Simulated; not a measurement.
# In8O12, PBE: a self-consistent calculation at fixed positions

Program: an electronic-structure code (development build), plane waves with its own PAW datasets. The cell is a slab in vacuum. It was generated, and needn't be a real material.

## Input

Lengths are in Å, energies in eV and positions fractional. Keys for the starting density, mixing and convergence are left out.

```yaml
crystal:
  lattice:
    - [5.501782, 0.0, 0.0]
    - [0.101851, -8.110158, 0.0]
    - [0.0, 0.0, 22.57497793]
  atoms:
    - { symbol: In, position: [0.605618, 0.180307, 0.45274343] }
    - { symbol: In, position: [0.140747, 0.597458, 0.58957838] }
    - { symbol: In, position: [0.130153, 0.861485, 0.46387596] }
    - { symbol: In, position: [0.615501, 0.339883, 0.58347514] }
    - { symbol: In, position: [0.073334, 0.365261, 0.46898683] }
    - { symbol: In, position: [0.605827, 0.827999, 0.59370003] }
    - { symbol: In, position: [0.584281, 0.717152, 0.45461284] }
    - { symbol: In, position: [0.14769, 0.128839, 0.57364563] }
    - { symbol: O, position: [0.443796, 0.423076, 0.43539156] }
    - { symbol: O, position: [0.947865, 0.878649, 0.55837812] }
    - { symbol: O, position: [0.819912, 0.315926, 0.39410133] }
    - { symbol: O, position: [0.379684, 0.784984, 0.51872196] }
    - { symbol: O, position: [0.95152, 0.611497, 0.48709102] }
    - { symbol: O, position: [0.438326, 0.067711, 0.60589867] }
    - { symbol: O, position: [0.198396, 0.115785, 0.4865866] }
    - { symbol: O, position: [0.808862, 0.571522, 0.60501456] }
    - { symbol: O, position: [0.265198, 0.824531, 0.39989706] }
    - { symbol: O, position: [0.800822, 0.257057, 0.52780701] }
    - { symbol: O, position: [0.72687, 0.935524, 0.44186429] }
    - { symbol: O, position: [0.238462, 0.372075, 0.55901276] }
kpoints:
  mp_grid: { grid: [3, 3, 1], shift: [0.0, 0.0, 0.0] }
magnetization:
  spin_polarized: false
scf:
  occupations: { method: fermi_dirac }
hamiltonian:
  pseudopotentials: { kind: paw }
  xc: pbe
basis:
  ecutwfc: 420
efield:
  axis: 3
  dipole_correction: true
  amplitude: 0.093
```

## Result

- Free energy: -51574.6478 eV per cell, -2578.7324 eV per atom (its zero depends on the PAW datasets)
- Energy extrapolated to zero smearing: -51574.4874 eV per cell
- Valence electrons: 176
- k-points at the start of the run: 5
- Spin: not polarised

Electrons near each atom are the smooth valence density's integral over a sphere (radii in Å: In 1.40, O 0.95). The spheres may overlap, only waves up to 11 Å⁻¹ are summed, and the values aren't ionic charges.

| Atom | Electrons |
|---|---|
| In 1 | 11.60 |
| In 2 | 11.77 |
| In 3 | 12.73 |
| In 4 | 12.03 |
| In 5 | 11.62 |
| In 6 | 11.48 |
| In 7 | 11.81 |
| In 8 | 12.14 |
| O 9 | 5.47 |
| O 10 | 5.57 |
| O 11 | 5.42 |
| O 12 | 5.82 |
| O 13 | 5.59 |
| O 14 | 5.71 |
| O 15 | 5.73 |
| O 16 | 5.66 |
| O 17 | 5.78 |
| O 18 | 5.88 |
| O 19 | 5.66 |
| O 20 | 5.75 |

Long-wave Fourier components of the smooth valence density, as its integral over the cell times exp(-iG·r), in electrons:

| h k l | d, Å | Re | Im |
|---|---|---|---|
| 0 0 1 | 22.575 | -159 | 13.9 |
| 0 0 2 | 11.287 | 113 | -20.5 |
| 0 1 0 | 8.110 | 1.76 | -0.91 |
| 0 1 1 | 7.633 | -2.51 | -1.00 |
| 0 1 -1 | 7.633 | -1.79 | 3.59 |
| 0 0 3 | 7.525 | -54.5 | 16.1 |
| 0 1 2 | 6.586 | 2.62 | 1.75 |
| 0 1 -2 | 6.586 | 3.53 | -6.01 |
| 0 0 4 | 5.644 | 1.91 | -2.00 |
| 0 1 3 | 5.516 | -1.11 | -1.60 |
| 0 1 -3 | 5.516 | -6.72 | 7.03 |
| 1 0 0 | 5.501 | -0.78 | -3.51 |
| 1 0 1 | 5.345 | 0.74 | 4.01 |
| 1 0 -1 | 5.345 | -2.23 | 4.37 |

This state isn't known to be the ground state.
